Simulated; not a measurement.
# O8Ta2Y2, a composed functional: a self-consistent calculation at fixed positions

Program: an electronic-structure code (development build), plane waves with its own PAW datasets. The cell is disordered. It was generated, and needn't be a real material.

## Input

Lengths are in Å, energies in eV and positions fractional. Keys for the starting density, mixing and convergence are left out.

```yaml
crystal:
  lattice:
    - [5.455048, -0.352536, 0.194069]
    - [0.994552, 6.218253, -0.248944]
    - [-0.009691, -0.655826, 4.558313]
  atoms:
    - { symbol: O, position: [0.682241, 0.032612, 0.740983] }
    - { symbol: O, position: [0.284095, 0.80452, 0.155762] }
    - { symbol: O, position: [0.768711, 0.037009, 0.384657] }
    - { symbol: O, position: [0.629798, 0.414029, 0.864801] }
    - { symbol: Ta, position: [0.081052, 0.803439, 0.668987] }
    - { symbol: Ta, position: [0.141762, 0.464193, 0.029786] }
    - { symbol: "Y", position: [0.330624, 0.165173, 0.438591] }
    - { symbol: "Y", position: [0.640298, 0.57314, 0.396314] }
    - { symbol: O, position: [0.558585, 0.768646, 0.911533] }
    - { symbol: O, position: [0.395636, 0.001794, 0.876025] }
    - { symbol: O, position: [0.97827, 0.049841, 0.111293] }
    - { symbol: O, position: [0.930692, 0.80701, 0.203621] }
kpoints:
  mp_grid: { grid: [4, 3, 4], shift: [0.5, 0.0, 0.5] }
magnetization:
  spin_polarized: false
scf:
  occupations: { method: fermi_dirac }
  lower_state_search: "off"
hamiltonian:
  pseudopotentials: { kind: paw }
  xc:
    exchange: { pbe: { weight: 1.0, kappa: 0.921, mu: 0.2718 } }
    correlation: { pbe: { weight: 1.0, beta: 0.0363 } }
basis:
  ecutwfc: 420
```

## Result

- Free energy: -32422.4637 eV per cell, -2701.8720 eV per atom (its zero depends on the PAW datasets)
- Energy extrapolated to zero smearing: -32422.3152 eV per cell
- Valence electrons: 96
- k-points at the start of the run: 24
- Spin: not polarised

Electrons near each atom are the smooth valence density's integral over a sphere (radii in Å: O 0.95, Ta 1.40, Y 1.40). The spheres may overlap, only waves up to 11 Å⁻¹ are summed, and the values aren't ionic charges.

| Atom | Electrons |
|---|---|
| O 1 | 5.48 |
| O 2 | 5.57 |
| O 3 | 5.55 |
| O 4 | 5.46 |
| Ta 5 | 10.89 |
| Ta 6 | 10.97 |
| Y 7 | 8.92 |
| Y 8 | 8.86 |
| O 9 | 5.47 |
| O 10 | 5.56 |
| O 11 | 5.56 |
| O 12 | 5.63 |

Long-wave Fourier components of the smooth valence density, as the integral over the cell of the density times exp(-iG·r), in electrons:

| h k l | d, Å | Re | Im |
|---|---|---|---|
| 0 1 0 | 6.167 | 10.8 | 12.9 |
| 1 0 0 | 5.437 | 0.39 | -3.05 |
| 0 0 1 | 4.522 | 7.57 | -1.58 |
| 1 1 0 | 4.301 | 2.20 | 6.61 |
| 0 1 -1 | 4.018 | -4.72 | 1.03 |
| 1 -1 0 | 3.887 | 2.41 | -5.42 |
| 1 0 1 | 3.584 | 1.37 | -14.0 |
| 1 0 -1 | 3.378 | 3.88 | 1.63 |
| 0 1 1 | 3.362 | -4.54 | 5.13 |
| 1 1 -1 | 3.251 | 0.82 | -2.80 |
| 1 -1 1 | 3.212 | -3.80 | 1.15 |
| 0 2 0 | 3.084 | 8.70 | 1.89 |
| 1 1 1 | 2.997 | -1.72 | -5.03 |
| 1 2 0 | 2.808 | 2.96 | 14.7 |

This state isn't known to be the ground state.
